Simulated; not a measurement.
# B6Si, a composed functional: a self-consistent calculation at fixed positions

Program: an electronic-structure code (development build), plane waves with its own PAW datasets. The cell is strained, with displaced atoms. It was generated, and needn't be a real material.

## Input

Lengths are in Å, energies in eV and positions fractional. Keys for the starting density, mixing and convergence are left out.

```yaml
crystal:
  lattice:
    - [4.175277, 0.069876, -0.025755]
    - [0.069876, 4.24466, -0.063275]
    - [-0.025755, -0.063275, 4.177885]
  atoms:
    - { symbol: B, position: [0.214038, 0.459966, 0.484231] }
    - { symbol: B, position: [0.486708, 0.231993, 0.496261] }
    - { symbol: B, position: [0.784122, 0.497242, 0.500472] }
    - { symbol: B, position: [0.525043, 0.786909, 0.513875] }
    - { symbol: B, position: [0.50166, 0.513061, 0.215798] }
    - { symbol: B, position: [0.501413, 0.495746, 0.772861] }
    - { symbol: Si, position: [0.955878, 0.032197, 0.998386] }
kpoints:
  mp_grid: { grid: [4, 4, 4], shift: [0.5, 0.5, 0.0] }
magnetization:
  spin_polarized: false
scf:
  occupations: { method: fermi_dirac, width: 0.0835 }
  lower_state_search: "off"
hamiltonian:
  pseudopotentials: { kind: paw }
  xc: { exchange: { pbe: 0.45, rpbe: 0.55 }, correlation: pbe }
basis:
  ecutwfc: 420
```

## Result

- Free energy: -1571.5921 eV per cell, -224.5132 eV per atom (its zero depends on the PAW datasets)
- Energy extrapolated to zero smearing: -1571.5919 eV per cell
- Valence electrons: 22
- k-points at the start of the run: 32
- Spin: not polarised

Electrons near each atom are the smooth valence density's integral over a sphere (radii in Å: B 1.15, Si 1.40). The spheres may overlap, only waves up to 11 Å⁻¹ are summed, and the values aren't ionic charges.

| Atom | Electrons |
|---|---|
| B 1 | 3.69 |
| B 2 | 3.89 |
| B 3 | 3.74 |
| B 4 | 3.47 |
| B 5 | 3.60 |
| B 6 | 3.73 |
| Si 7 | 2.42 |

Long-wave Fourier components of the smooth valence density, as its integral over the cell times exp(-iG·r), in electrons:

| h k l | d, Å | Re | Im |
|---|---|---|---|
| 0 1 0 | 4.242 | -5.72 | -0.87 |
| 0 0 1 | 4.176 | -5.66 | -0.02 |
| 1 0 0 | 4.173 | -5.54 | 0.68 |
| 1 1 0 | 3.025 | 2.07 | -0.08 |
| 0 1 -1 | 3.021 | 2.79 | 0.18 |
| 1 0 -1 | 2.969 | 2.66 | 0.26 |
| 1 0 1 | 2.935 | 2.29 | -0.03 |
| 0 1 1 | 2.933 | 2.55 | 0.46 |
| 1 -1 0 | 2.927 | 3.05 | 0.39 |
| 1 1 -1 | 2.485 | 1.97 | -0.04 |
| 1 1 1 | 2.416 | 1.94 | 0.06 |
| 1 -1 1 | 2.411 | 0.93 | 0.21 |
| 1 -1 -1 | 2.383 | 0.68 | 0.15 |
| 0 2 0 | 2.121 | 1.44 | 0.42 |

This state isn't known to be the ground state.
